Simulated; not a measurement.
# B2Co4O8, PBE: a self-consistent calculation at fixed positions

Program: an electronic-structure code (development build), plane waves with its own PAW datasets. The cell is a known structure type with other elements put in, then strained and with its atoms displaced. It was generated, and needn't be a real material.

## Input

Lengths are in Å, energies in eV and positions fractional. Keys for the starting density, mixing and convergence are left out.

```yaml
crystal:
  lattice:
    - [0.124369, 3.681851, 3.765419]
    - [3.743324, 0.049761, 3.840027]
    - [3.649368, 3.662503, 0.143717]
  atoms:
    - { symbol: B, position: [0.133764, 0.121721, 0.121438] }
    - { symbol: B, position: [0.873711, 0.87807, 0.877972] }
    - { symbol: Co, position: [0.497856, 0.500598, 0.501223] }
    - { symbol: Co, position: [0.998383, 0.502282, 0.500927] }
    - { symbol: Co, position: [0.500259, 0.49832, 0.000881] }
    - { symbol: Co, position: [0.496243, 0.008152, 0.497379] }
    - { symbol: O, position: [0.246141, 0.240104, 0.244801] }
    - { symbol: O, position: [0.23135, 0.754976, 0.756173] }
    - { symbol: O, position: [0.241603, 0.241405, 0.772311] }
    - { symbol: O, position: [0.757643, 0.233423, 0.750409] }
    - { symbol: O, position: [0.763355, 0.245112, 0.25044] }
    - { symbol: O, position: [0.759974, 0.75194, 0.757112] }
    - { symbol: O, position: [0.2485, 0.764614, 0.244616] }
    - { symbol: O, position: [0.752915, 0.761728, 0.231003] }
kpoints:
  mp_grid: { grid: [4, 4, 4], shift: [0.5, 0.0, 0.0] }
magnetization:
  spin_polarized: false
scf:
  occupations: { method: fermi_dirac, width: 0.1093 }
  lower_state_search: "off"
hamiltonian:
  pseudopotentials: { kind: paw }
  xc: pbe
basis:
  ecutwfc: 420
```

## Result

- Free energy: -25351.0999 eV per cell, -1810.7928 eV per atom (its zero depends on the PAW datasets)
- Energy extrapolated to zero smearing: -25350.9318 eV per cell
- Valence electrons: 122
- k-points at the start of the run: 32
- Spin: not polarised

Electrons near each atom are the smooth valence density's integral over a sphere (radii in Å: B 1.15, Co 1.39, O 0.95). The spheres may overlap, only waves up to 11 Å⁻¹ are summed, and the values aren't ionic charges.

| Atom | Electrons |
|---|---|
| B 1 | 4.49 |
| B 2 | 4.55 |
| Co 3 | 18.60 |
| Co 4 | 18.51 |
| Co 5 | 18.54 |
| Co 6 | 18.56 |
| O 7 | 5.90 |
| O 8 | 5.93 |
| O 9 | 5.97 |
| O 10 | 5.91 |
| O 11 | 5.91 |
| O 12 | 5.87 |
| O 13 | 5.91 |
| O 14 | 5.95 |

Long-wave Fourier components of the smooth valence density, as its integral over the cell times exp(-iG·r), in electrons:

| h k l | d, Å | Re | Im |
|---|---|---|---|
| 1 1 1 | 4.358 | 23.7 | -0.23 |
| 0 1 0 | 4.281 | -23.8 | -0.61 |
| 1 0 0 | 4.167 | -24.0 | -0.41 |
| 0 0 1 | 4.139 | -23.8 | -0.13 |
| 1 1 0 | 3.725 | -0.02 | 0.60 |
| 1 0 1 | 3.647 | -0.09 | 0.98 |
| 0 1 1 | 3.629 | 0.11 | 0.02 |
| 1 2 1 | 2.680 | -2.13 | -0.18 |
| 2 1 1 | 2.630 | -2.04 | 0.07 |
| 0 1 -1 | 2.582 | 1.97 | 1.02 |
| 1 1 2 | 2.582 | -1.95 | -0.03 |
| 1 -1 0 | 2.563 | 1.91 | -1.20 |
| 1 0 -1 | 2.526 | 1.82 | -0.84 |
| 2 2 1 | 2.288 | -23.1 | 0.63 |

This state isn't known to be the ground state.
